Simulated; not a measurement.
# Bi8Rh4, PBE: a self-consistent calculation at fixed positions

Program: an electronic-structure code (development build), plane waves with its own PAW datasets. The cell is disordered. It was generated, and needn't be a real material.

## Input

Lengths are in Å, energies in eV and positions fractional. Keys for the starting density, mixing and convergence are left out.

```yaml
crystal:
  lattice:
    - [5.96232, -0.62968, -0.741515]
    - [0.709189, 6.049714, 1.603314]
    - [-0.991494, -1.385959, 7.766736]
  atoms:
    - { symbol: Bi, position: [0.528078, 0.116966, 0.952343] }
    - { symbol: Bi, position: [0.256771, 0.317826, 0.624959] }
    - { symbol: Bi, position: [0.951765, 0.588419, 0.981396] }
    - { symbol: Bi, position: [0.595934, 0.590536, 0.516524] }
    - { symbol: Bi, position: [0.459113, 0.666946, 0.84438] }
    - { symbol: Bi, position: [0.846338, 0.243422, 0.74188] }
    - { symbol: Bi, position: [0.869956, 0.396774, 0.312699] }
    - { symbol: Bi, position: [0.367754, 0.79508, 0.1757] }
    - { symbol: Rh, position: [0.522643, 0.034727, 0.481123] }
    - { symbol: Rh, position: [0.939105, 0.974482, 0.207336] }
    - { symbol: Rh, position: [0.046354, 0.869083, 0.632442] }
    - { symbol: Rh, position: [0.306235, 0.342647, 0.224376] }
kpoints:
  mp_grid: { grid: [3, 3, 3], shift: [0.0, 0.5, 0.5] }
magnetization:
  spin_polarized: false
scf:
  occupations: { method: fermi_dirac }
hamiltonian:
  pseudopotentials: { kind: paw }
  xc: pbe
basis:
  ecutwfc: 420
```

## Result

- Free energy: -124775.7539 eV per cell, -10397.9795 eV per atom (its zero depends on the PAW datasets)
- Energy extrapolated to zero smearing: -124775.5819 eV per cell
- Valence electrons: 188
- k-points at the start of the run: 14
- Spin: not polarised

Electrons near each atom are the smooth valence density's integral over a sphere (radii in Å: Bi 1.40, Rh 1.40). The spheres may overlap, only waves up to 11 Å⁻¹ are summed, and the values aren't ionic charges.

| Atom | Electrons |
|---|---|
| Bi 1 | 12.94 |
| Bi 2 | 13.00 |
| Bi 3 | 12.93 |
| Bi 4 | 13.00 |
| Bi 5 | 12.96 |
| Bi 6 | 12.99 |
| Bi 7 | 12.87 |
| Bi 8 | 12.95 |
| Rh 9 | 16.03 |
| Rh 10 | 15.92 |
| Rh 11 | 15.90 |
| Rh 12 | 16.04 |

Long-wave Fourier components of the smooth valence density, as its integral over the cell times exp(-iG·r), in electrons:

| h k l | d, Å | Re | Im |
|---|---|---|---|
| 0 0 1 | 7.732 | -8.61 | -4.54 |
| 0 1 0 | 6.284 | 2.39 | -6.08 |
| 1 0 0 | 5.886 | -7.58 | -3.22 |
| 1 0 -1 | 5.289 | 9.72 | 0.43 |
| 0 1 1 | 5.038 | -7.39 | 6.51 |
| 0 1 -1 | 4.730 | -1.96 | 10.1 |
| 1 -1 0 | 4.308 | -2.40 | 2.42 |
| 1 1 0 | 4.285 | 1.29 | 2.60 |
| 1 0 1 | 4.247 | -0.73 | -4.23 |
| 1 -1 -1 | 4.147 | -18.1 | 5.90 |
| 1 1 -1 | 3.953 | -2.53 | -1.48 |
| 0 0 2 | 3.866 | -10.8 | -17.1 |
| 1 0 -2 | 3.625 | -5.35 | 30.4 |
| 1 1 1 | 3.572 | 1.58 | 14.1 |

This state isn't known to be the ground state.
